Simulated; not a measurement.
# ThN, a composed functional: a self-consistent calculation at fixed positions

Program: an electronic-structure code (development build), plane waves with its own PAW datasets. The cell matches entry 1538279 of the Crystallography Open Database, at 1.009 times its volume per atom.

## Input

Lengths are in Å, energies in eV and positions fractional. Keys for the starting density, mixing and convergence are left out.

```yaml
crystal:
  lattice:
    - [0.0, 2.58290171, 2.58290171]
    - [2.58290171, 0.0, 2.58290171]
    - [2.58290171, 2.58290171, 0.0]
  atoms:
    - { symbol: Th, position: [0.5, 0.5, 0.5] }
    - { symbol: "N", position: [0.0, 0.0, 0.0] }
kpoints:
  mp_grid: { grid: [6, 6, 6], shift: [0.0, 0.0, 0.0] }
magnetization:
  spin_polarized: false
scf:
  occupations: { method: gaussian, width: 0.2933 }
  lower_state_search: "off"
hamiltonian:
  pseudopotentials: { kind: paw }
  xc: { exchange: r2scan, correlation: pbesol }
basis:
  ecutwfc: 500
```

## Result

- Free energy: -13649.9220 eV per cell, -6824.9610 eV per atom (its zero depends on the PAW datasets)
- Energy extrapolated to zero smearing: -13649.9135 eV per cell
- Valence electrons: 17
- k-points at the start of the run: 16
- Spin: not polarised

Electrons near each atom are the smooth valence density's integral over a sphere (radii in Å: Th 1.40, N 1.02). The spheres may overlap, only waves up to 11 Å⁻¹ are summed, and the values aren't ionic charges.

| Atom | Electrons |
|---|---|
| Th 1 | 8.64 |
| N 2 | 4.91 |

Long-wave Fourier components of the smooth valence density, as its integral over the cell times exp(-iG·r), in electrons:

| h k l | d, Å | Re | Im |
|---|---|---|---|
| 0 0 1 | 2.982 | -0.28 | 0.00 |
| 0 1 0 | 2.982 | -0.28 | 0.00 |
| 1 0 0 | 2.982 | -0.28 | 0.00 |
| 1 1 1 | 2.982 | -0.28 | 0.00 |
| 0 1 1 | 2.583 | 5.76 | 0.00 |
| 1 0 1 | 2.583 | 5.76 | 0.00 |
| 1 1 0 | 2.583 | 5.76 | 0.00 |
| 1 2 1 | 1.826 | 2.23 | 0.00 |
| 2 1 1 | 1.826 | 2.23 | 0.00 |
| 0 1 -1 | 1.826 | 2.23 | 0.00 |
| 1 0 -1 | 1.826 | 2.23 | 0.00 |
| 1 1 2 | 1.826 | 2.23 | 0.00 |
| 1 -1 0 | 1.826 | 2.23 | 0.00 |
| 0 1 2 | 1.558 | 1.17 | 0.00 |

This state isn't known to be the ground state.
